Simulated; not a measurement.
# YbF, PBE with spin-orbit coupling: a self-consistent calculation at fixed positions

Program: an electronic-structure code (development build), plane waves with its own PAW datasets. The cell is a known structure type with other elements put in, then strained and with its atoms displaced. It was generated, and needn't be a real material.

## Input

Lengths are in Å, energies in eV and positions fractional. Keys for the starting density, mixing and convergence are left out.

```yaml
crystal:
  lattice:
    - [-0.011248, 2.575873, 2.600132]
    - [2.571785, 0.01905, 2.569834]
    - [2.591978, 2.565769, -0.001143]
  atoms:
    - { symbol: Yb, position: [0.013655, 0.034748, 0.965142], spin: 1, spin_axis: [0.71069, 0.7035, -0.00031] }
    - { symbol: F, position: [0.540947, 0.52383, 0.47388] }
kpoints:
  mp_grid: { grid: [6, 6, 6], shift: [0.5, 0.0, 0.0] }
magnetization:
  noncollinear: true
  spin_orbit: true
scf:
  occupations: { method: gaussian, width: 0.0653 }
hamiltonian:
  pseudopotentials: { kind: paw_fr }
  xc: pbe
basis:
  ecutwfc: 420
```

## Result

- Free energy: -14620.7859 eV per cell, -7310.3929 eV per atom (its zero depends on the PAW datasets)
- Energy extrapolated to zero smearing: -14620.7836 eV per cell
- Valence electrons: 31
- k-points at the start of the run: 216
- Spin: spinor wavefunctions, with every site's spin moment under 0.01 μB

Electrons near each atom are the smooth valence density's integral over a sphere (radii in Å: Yb 1.40, F 0.96). The spheres may overlap, only waves up to 11 Å⁻¹ are summed, and the values aren't ionic charges.

| Atom | Electrons |
|---|---|
| Yb 1 | 22.07 |
| F 2 | 6.68 |

Long-wave Fourier components of the smooth valence density, as its integral over the cell times exp(-iG·r), in electrons:

| h k l | d, Å | Re | Im |
|---|---|---|---|
| 1 0 0 | 2.997 | 11.2 | -0.03 |
| 0 0 1 | 2.981 | 10.7 | 2.69 |
| 1 1 1 | 2.979 | 11.1 | -0.09 |
| 0 1 0 | 2.950 | 10.6 | -2.73 |
| 0 1 1 | 2.587 | 19.9 | 0.08 |
| 1 1 0 | 2.585 | 18.8 | -6.44 |
| 1 0 1 | 2.561 | 19.6 | 1.51 |
| 1 0 -1 | 1.840 | 13.7 | -4.74 |
| 2 1 1 | 1.830 | 13.8 | -3.56 |
| 1 1 2 | 1.823 | 14.2 | 1.15 |
| 1 2 1 | 1.818 | 13.5 | -4.56 |
| 1 -1 0 | 1.817 | 14.1 | 1.03 |
| 0 1 -1 | 1.809 | 13.0 | -5.59 |
| 2 1 0 | 1.567 | 5.74 | -1.53 |

This state isn't known to be the ground state.
